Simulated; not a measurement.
# O2RuNa, r2SCAN with spin-orbit coupling: a self-consistent calculation at fixed positions

Program: an electronic-structure code (development build), plane waves with its own PAW datasets. The cell is a known structure type with other elements put in, then strained and with its atoms displaced. It was generated, and needn't be a real material.

## Input

Lengths are in Å, energies in eV and positions fractional. Keys for the starting density, mixing and convergence are left out.

```yaml
crystal:
  lattice:
    - [0.030234, 2.837188, -0.103775]
    - [2.652334, -1.390422, 0.063724]
    - [-0.716129, 1.601105, -5.262478]
  atoms:
    - { symbol: O, position: [0.311106, 0.808672, 0.215166] }
    - { symbol: O, position: [0.737, 0.259145, 0.789568] }
    - { symbol: Ru, position: [0.048348, 0.001888, 0.995853], spin: 2, spin_axis: [0.60807, -0.79249, 0.04699] }
    - { symbol: Na, position: [0.48928, 0.480265, 0.525737] }
kpoints:
  mp_grid: { grid: [7, 7, 4], shift: [0.0, 0.5, 0.5] }
magnetization:
  noncollinear: true
  spin_orbit: true
scf:
  occupations: { method: fermi_dirac, width: 0.1129 }
hamiltonian:
  pseudopotentials: { kind: paw_fr }
  xc: r2scan
basis:
  ecutwfc: 500
```

## Result

- Free energy: -8508.8545 eV per cell, -2127.2136 eV per atom (its zero depends on the PAW datasets)
- Energy extrapolated to zero smearing: -8508.8290 eV per cell
- Valence electrons: 37
- k-points at the start of the run: 196
- Spin: spinor wavefunctions
- Total spin moment of the cell: about (0.6, -0.8, 0.0) μB

Electrons near each atom are the smooth valence density's integral over a sphere (radii in Å: O 0.95, Ru 1.40, Na 1.40). The spheres may overlap, only waves up to 11 Å⁻¹ are summed, and the values aren't ionic charges. The spin moments are the program's own, under a smooth weight round each atom that overlaps its neighbours', so an atom can show some of a neighbour's spin and they needn't add up to the total.

| Atom | Electrons | Spin moment (x, y, z), μB |
|---|---|---|
| O 1 | 5.82 | 0.12, -0.15, 0.01 |
| O 2 | 5.88 | 0.12, -0.15, 0.01 |
| Ru 3 | 15.98 | 0.44, -0.57, 0.03 |
| Na 4 | 8.78 | 0.01, -0.01, 0.00 |

Long-wave Fourier components of the smooth valence density, as the integral over the cell of the density times exp(-iG·r), in electrons:

| h k l | d, Å | Re | Im |
|---|---|---|---|
| 0 0 1 | 5.197 | 7.93 | 1.57 |
| 0 1 0 | 2.639 | 3.46 | -1.16 |
| 0 0 2 | 2.598 | 6.95 | -1.32 |
| 0 1 -1 | 2.504 | 6.78 | 2.88 |
| 1 -1 1 | 2.470 | 0.43 | -0.79 |
| 1 0 0 | 2.459 | -0.31 | -2.49 |
| 1 0 1 | 2.454 | 5.99 | -1.45 |
| 1 -1 0 | 2.329 | 5.61 | -2.91 |
| 0 1 1 | 2.227 | 19.3 | -1.66 |
| 1 -1 2 | 2.144 | 17.7 | -3.42 |
| 1 0 -1 | 2.046 | 16.6 | -1.50 |
| 1 0 2 | 2.038 | -0.72 | 0.10 |
| 0 1 -2 | 2.002 | -2.34 | -2.04 |
| 1 -1 -1 | 1.893 | -1.73 | -2.31 |

This state isn't known to be the ground state.
